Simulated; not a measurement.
# Rh4Lu2, r2SCAN: a self-consistent calculation at fixed positions

Program: an electronic-structure code (development build), plane waves with its own PAW datasets. The cell matches entry 1537888 of the Crystallography Open Database, at 1.026 times its volume per atom.

## Input

Lengths are in Å, energies in eV and positions fractional. Keys for the starting density, mixing and convergence are left out.

```yaml
crystal:
  lattice:
    - [0.0, 3.74022106, 3.74022106]
    - [3.74022106, 0.0, 3.74022106]
    - [3.74022106, 3.74022106, 0.0]
  atoms:
    - { symbol: Rh, position: [0.625, 0.625, 0.625] }
    - { symbol: Rh, position: [0.125, 0.625, 0.625] }
    - { symbol: Rh, position: [0.625, 0.625, 0.125] }
    - { symbol: Rh, position: [0.625, 0.125, 0.625] }
    - { symbol: Lu, position: [0.0, 0.0, 0.0] }
    - { symbol: Lu, position: [0.25, 0.25, 0.25] }
kpoints:
  mp_grid: { grid: [4, 4, 4], shift: [0.0, 0.0, 0.0] }
magnetization:
  spin_polarized: false
scf:
  occupations: { method: fermi_dirac }
  lower_state_search: "off"
hamiltonian:
  pseudopotentials: { kind: paw }
  xc: r2scan
basis:
  ecutwfc: 500
```

## Result

- Free energy: -55153.1609 eV per cell, -9192.1935 eV per atom (its zero depends on the PAW datasets)
- Energy extrapolated to zero smearing: -55153.0841 eV per cell
- Valence electrons: 118
- k-points at the start of the run: 8
- Spin: not polarised

Electrons near each atom are the smooth valence density's integral over a sphere (radii in Å: Rh 1.40, Lu 1.40). The spheres may overlap, only waves up to 11 Å⁻¹ are summed, and the values aren't ionic charges.

| Atom | Electrons |
|---|---|
| Rh 1 | 16.44 |
| Rh 2 | 16.44 |
| Rh 3 | 16.44 |
| Rh 4 | 16.44 |
| Lu 5 | 22.90 |
| Lu 6 | 22.90 |

Long-wave Fourier components of the smooth valence density, as the integral over the cell of the density times exp(-iG·r), in electrons:

| h k l | d, Å | Re | Im |
|---|---|---|---|
| 0 1 0 | 4.319 | 1.26 | -1.26 |
| 1 0 0 | 4.319 | 1.26 | -1.26 |
| 1 1 1 | 4.319 | 1.26 | 1.26 |
| 0 0 1 | 4.319 | 1.26 | -1.26 |
| 1 2 1 | 2.645 | 31.6 | 0.00 |
| 1 -1 0 | 2.645 | 31.6 | 0.00 |
| 2 1 1 | 2.645 | 31.6 | 0.00 |
| 0 1 -1 | 2.645 | 31.6 | 0.00 |
| 1 0 -1 | 2.645 | 31.6 | 0.00 |
| 1 1 2 | 2.645 | 31.6 | 0.00 |
| 0 2 1 | 2.255 | 25.3 | 25.3 |
| 1 1 -1 | 2.255 | 25.3 | -25.3 |
| 1 2 0 | 2.255 | 25.3 | 25.3 |
| 1 -1 1 | 2.255 | 25.3 | -25.3 |

This state isn't known to be the ground state.
